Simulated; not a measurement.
# Eu2VO4, a composed functional: a self-consistent calculation at fixed positions

Program: an electronic-structure code (development build), plane waves with its own PAW datasets. The cell is a known structure type with other elements put in, at an estimated volume. It was generated, and needn't be a real material.

## Input

Lengths are in Å, energies in eV and positions fractional. Keys for the starting density, mixing and convergence are left out.

```yaml
crystal:
  lattice:
    - [0.0, 3.83347314, 0.0]
    - [3.83347314, 0.0, 0.0]
    - [1.91673706, 1.91673706, -6.29283546]
  atoms:
    - { symbol: Eu, position: [0.35438, 0.35438, 0.29124] }
    - { symbol: Eu, position: [0.64562, 0.64562, 0.70876] }
    - { symbol: V, position: [0.0, 0.0, 0.0] }
    - { symbol: O, position: [0.5, 0.0, 0.0] }
    - { symbol: O, position: [0.0, 0.5, 0.0] }
    - { symbol: O, position: [0.15778, 0.15778, 0.68444] }
    - { symbol: O, position: [0.84222, 0.84222, 0.31556] }
kpoints:
  mp_grid: { grid: [5, 5, 3], shift: [0.5, 0.5, 0.0] }
magnetization:
  spin_polarized: false
scf:
  occupations: { method: gaussian, width: 0.2282 }
  lower_state_search: "off"
hamiltonian:
  pseudopotentials: { kind: paw }
  xc: { exchange: { rpbe: 0.67, b88: 0.33 }, correlation: vwn5 }
basis:
  ecutwfc: 420
```

## Result

- Free energy: -22959.2372 eV per cell, -3279.8910 eV per atom (its zero depends on the PAW datasets)
- Energy extrapolated to zero smearing: -22958.8779 eV per cell
- Valence electrons: 71
- k-points at the start of the run: 24
- Spin: not polarised

Electrons near each atom are the smooth valence density's integral over a sphere (radii in Å: Eu 1.40, V 1.40, O 0.95). The spheres may overlap, only waves up to 11 Å⁻¹ are summed, and the values aren't ionic charges.

| Atom | Electrons |
|---|---|
| Eu 1 | 14.76 |
| Eu 2 | 14.76 |
| V 3 | 13.47 |
| O 4 | 5.81 |
| O 5 | 5.81 |
| O 6 | 5.70 |
| O 7 | 5.70 |

Long-wave Fourier components of the smooth valence density, as its integral over the cell times exp(-iG·r), in electrons:

| h k l | d, Å | Re | Im |
|---|---|---|---|
| 0 0 1 | 6.293 | 10.9 | 0.00 |
| 0 1 0 | 3.667 | 1.10 | 0.00 |
| 0 1 1 | 3.667 | 1.10 | 0.00 |
| 1 0 0 | 3.667 | 1.10 | 0.00 |
| 1 0 1 | 3.667 | 1.10 | 0.00 |
| 0 0 2 | 3.146 | -6.09 | 0.00 |
| 0 1 2 | 2.830 | 16.3 | 0.00 |
| 0 1 -1 | 2.830 | 16.3 | 0.00 |
| 1 0 2 | 2.830 | 16.3 | 0.00 |
| 1 0 -1 | 2.830 | 16.3 | 0.00 |
| 1 1 1 | 2.711 | 25.5 | 0.00 |
| 1 -1 0 | 2.711 | 25.5 | 0.00 |
| 1 1 0 | 2.490 | -8.12 | 0.00 |
| 1 1 2 | 2.490 | -8.12 | 0.00 |

A later search on this cell and these settings reached a state 19 meV per atom lower, so the state above isn't the ground state.
